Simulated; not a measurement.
# Gd2Pb2Au2, PBE: a self-consistent calculation at fixed positions

Program: an electronic-structure code (development build), plane waves with its own PAW datasets. The cell is strained, with displaced atoms. It was generated, and needn't be a real material.

## Input

Lengths are in Å, energies in eV and positions fractional. Keys for the starting density, mixing and convergence are left out.

```yaml
crystal:
  lattice:
    - [-3.35536, 6.766402, 3.413386]
    - [3.333094, 0.02354, 3.34404]
    - [3.333791, 3.360995, 0.022843]
  atoms:
    - { symbol: Gd, position: [0.248921, 0.757489, 0.505816], spin: 7.0 }
    - { symbol: Gd, position: [0.756505, 0.263152, 0.512292], spin: -7.0 }
    - { symbol: Pb, position: [0.029767, 0.996561, 0.991925], spin: 0.0 }
    - { symbol: Pb, position: [0.498169, 0.468082, 0.023406], spin: 0.0 }
    - { symbol: Au, position: [0.117372, 0.367015, 0.264028], spin: 0.0 }
    - { symbol: Au, position: [0.615695, 0.89467, 0.256869], spin: 0.0 }
kpoints:
  mp_grid: { grid: [3, 5, 5], shift: [0.5, 0.5, 0.5] }
magnetization:
  spin_polarized: true
scf:
  occupations: { method: fermi_dirac, width: 0.1137 }
hamiltonian:
  pseudopotentials: { kind: paw }
  xc: pbe
basis:
  ecutwfc: 420
```

## Result

- Free energy: -68779.3117 eV per cell, -11463.2186 eV per atom (its zero depends on the PAW datasets)
- Energy extrapolated to zero smearing: -68779.2692 eV per cell
- Valence electrons: 102
- k-points at the start of the run: 38
- Spin: collinear
- Total spin moment of the cell: about -0.1 μB

Electrons near each atom are the smooth valence density's integral over a sphere (radii in Å: Gd 1.40, Pb 1.40, Au 1.40). The spheres may overlap, only waves up to 11 Å⁻¹ are summed, and the values aren't ionic charges. The spin moments are the program's own, from other spheres that don't overlap.

| Atom | Electrons | Spin moment, μB |
|---|---|---|
| Gd 1 | 15.82 | 6.92 |
| Gd 2 | 15.76 | -6.92 |
| Pb 3 | 12.22 | 0.00 |
| Pb 4 | 12.21 | 0.00 |
| Au 5 | 18.11 | -0.01 |
| Au 6 | 18.04 | 0.01 |

Long-wave Fourier components of the smooth valence density, as its integral over the cell times exp(-iG·r), in electrons:

| h k l | d, Å | Re | Im |
|---|---|---|---|
| 1 0 0 | 7.801 | 0.41 | -2.63 |
| 1 0 1 | 4.034 | -1.68 | 0.67 |
| 0 1 1 | 4.030 | -0.46 | -1.11 |
| 0 1 0 | 4.019 | 1.45 | -3.49 |
| 2 0 0 | 3.901 | -3.89 | -30.5 |
| 1 1 1 | 3.884 | -4.69 | 31.2 |
| 0 0 1 | 3.849 | -8.16 | -27.5 |
| 1 -1 0 | 3.848 | -9.08 | 23.0 |
| 2 0 1 | 3.366 | 13.3 | -6.80 |
| 1 1 0 | 3.350 | 13.5 | -1.90 |
| 1 -1 -1 | 3.339 | 13.7 | -4.03 |
| 2 1 1 | 3.102 | -3.07 | -1.66 |
| 2 -1 0 | 3.071 | 0.74 | -3.00 |
| 1 0 -1 | 3.065 | -0.52 | -2.71 |

This state isn't known to be the ground state.
